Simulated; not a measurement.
# SF4Ti, a composed functional: a self-consistent calculation at fixed positions

Program: an electronic-structure code (development build), plane waves with its own PAW datasets. The cell is a known structure type with other elements put in, at an estimated volume. It was generated, and needn't be a real material.

## Input

Lengths are in Å, energies in eV and positions fractional. Keys for the starting density, mixing and convergence are left out.

```yaml
crystal:
  lattice:
    - [0.0, 3.7644267, 3.7644267]
    - [3.7644267, 0.0, 3.7644267]
    - [3.7644267, 3.7644267, 0.0]
  atoms:
    - { symbol: S, position: [0.0, 0.0, 0.0] }
    - { symbol: F, position: [0.88, 0.88, 0.88] }
    - { symbol: F, position: [0.88, 0.88, 0.36] }
    - { symbol: F, position: [0.36, 0.88, 0.88] }
    - { symbol: F, position: [0.88, 0.36, 0.88] }
    - { symbol: Ti, position: [0.75, 0.75, 0.75], spin: 1.0 }
kpoints:
  mp_grid: { grid: [3, 3, 3], shift: [0, 0, 0] }
magnetization:
  spin_polarized: true
scf:
  occupations: { method: fermi_dirac }
hamiltonian:
  pseudopotentials: { kind: paw }
  xc:
    exchange: pbe
    correlation: pbe
    exx: [{ coeff: 0.262, omega: 0.966 }, { coeff: 0.034 }]
basis:
  ecutwfc: 420
```

## Result

The hybrid ran on the mesh above. Its free energy and density were then corrected to a 4×4×4 mesh, by adding the change that a PBE run showed between the two meshes.

- Free energy: -6615.4093 eV per cell, -1102.5682 eV per atom (its zero depends on the PAW datasets)
- Valence electrons: 46
- k-points at the start of the run: 4
- Spin: collinear
- Total spin moment of the cell: about 3.1 μB

Electrons near each atom are the smooth valence density's integral over a sphere (radii in Å: S 1.32, F 0.96, Ti 1.40). The spheres may overlap, only waves up to 11 Å⁻¹ are summed, and the values aren't ionic charges. The spin moments are the program's own, from other spheres that don't overlap.

| Atom | Electrons | Spin moment, μB |
|---|---|---|
| S 1 | 9.09 | 0.34 |
| F 2 | 7.07 | 0.06 |
| F 3 | 7.07 | 0.06 |
| F 4 | 7.07 | 0.06 |
| F 5 | 7.07 | 0.06 |
| Ti 6 | 14.12 | 0.82 |

Long-wave Fourier components of the smooth valence density, as its integral over the cell times exp(-iG·r), in electrons:

| h k l | d, Å | Re | Im |
|---|---|---|---|
| 0 1 0 | 4.347 | 13.3 | 17.0 |
| 1 0 0 | 4.347 | 13.3 | 17.0 |
| 1 1 1 | 4.347 | 13.3 | -17.0 |
| 0 0 1 | 4.347 | 13.3 | 17.0 |
| 0 1 1 | 3.764 | -3.74 | 0.00 |
| 1 0 1 | 3.764 | -3.74 | 0.00 |
| 1 1 0 | 3.764 | -3.74 | 0.00 |
| 0 1 -1 | 2.662 | 8.86 | 0.00 |
| 1 0 -1 | 2.662 | 8.86 | 0.00 |
| 1 1 2 | 2.662 | 8.86 | 0.00 |
| 1 2 1 | 2.662 | 8.86 | 0.00 |
| 1 -1 0 | 2.662 | 8.86 | 0.00 |
| 2 1 1 | 2.662 | 8.86 | 0.00 |
| 0 2 1 | 2.270 | -4.83 | 0.65 |

This state isn't known to be the ground state.
